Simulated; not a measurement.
# Rb2I6Pt, a composed functional: a self-consistent calculation at fixed positions

Program: an electronic-structure code (development build), plane waves with its own PAW datasets. The cell matches entry 7222602 of the Crystallography Open Database, at 0.987 times its volume per atom.

## Input

Lengths are in Å, energies in eV and positions fractional. Keys for the starting density, mixing and convergence are left out.

```yaml
crystal:
  lattice:
    - [0.0, 5.584294, 5.584294]
    - [5.584294, 0.0, 5.584294]
    - [5.584294, 5.584294, 0.0]
  atoms:
    - { symbol: Rb, position: [0.25, 0.25, 0.25] }
    - { symbol: Rb, position: [0.75, 0.75, 0.75] }
    - { symbol: I, position: [0.2392, 0.2392, 0.7608] }
    - { symbol: I, position: [0.7608, 0.7608, 0.2392] }
    - { symbol: I, position: [0.7608, 0.2392, 0.2392] }
    - { symbol: I, position: [0.2392, 0.7608, 0.7608] }
    - { symbol: I, position: [0.2392, 0.7608, 0.2392] }
    - { symbol: I, position: [0.7608, 0.2392, 0.7608] }
    - { symbol: Pt, position: [0.0, 0.0, 0.0] }
kpoints:
  mp_grid: { grid: [3, 3, 3], shift: [0.0, 0.0, 0.0] }
magnetization:
  spin_polarized: false
scf:
  occupations: { method: fermi_dirac, width: 0.0162 }
  lower_state_search: "off"
hamiltonian:
  pseudopotentials: { kind: paw }
  xc:
    exchange: { pbe: { weight: 1.0, kappa: 1.198, mu: 0.2663 } }
    correlation: pbesol
basis:
  ecutwfc: 420
```

## Result

- Free energy: -64685.7815 eV per cell, -7187.3091 eV per atom (its zero depends on the PAW datasets)
- Energy extrapolated to zero smearing: -64685.7815 eV per cell
- Valence electrons: 138
- k-points at the start of the run: 4
- Spin: not polarised

Electrons near each atom are the smooth valence density's integral over a sphere (radii in Å: Rb 1.40, I 1.40, Pt 1.40). The spheres may overlap, only waves up to 11 Å⁻¹ are summed, and the values aren't ionic charges.

| Atom | Electrons |
|---|---|
| Rb 1 | 7.45 |
| Rb 2 | 7.45 |
| I 3 | 15.13 |
| I 4 | 15.13 |
| I 5 | 15.13 |
| I 6 | 15.13 |
| I 7 | 15.13 |
| I 8 | 15.13 |
| Pt 9 | 17.01 |

Long-wave Fourier components of the smooth valence density, as its integral over the cell times exp(-iG·r), in electrons:

| h k l | d, Å | Re | Im |
|---|---|---|---|
| 0 1 0 | 6.448 | 22.0 | 0.00 |
| 1 0 0 | 6.448 | 22.0 | 0.00 |
| 1 1 1 | 6.448 | 22.0 | 0.00 |
| 0 0 1 | 6.448 | 22.0 | 0.00 |
| 0 1 1 | 5.584 | 30.5 | 0.00 |
| 1 0 1 | 5.584 | 30.5 | 0.00 |
| 1 1 0 | 5.584 | 30.5 | 0.00 |
| 1 2 1 | 3.949 | -0.30 | 0.00 |
| 2 1 1 | 3.949 | -0.30 | 0.00 |
| 0 1 -1 | 3.949 | -0.30 | 0.00 |
| 1 0 -1 | 3.949 | -0.30 | 0.00 |
| 1 1 2 | 3.949 | -0.30 | 0.00 |
| 1 -1 0 | 3.949 | -0.30 | 0.00 |
| 0 1 2 | 3.368 | 10.5 | 0.00 |

This state isn't known to be the ground state.
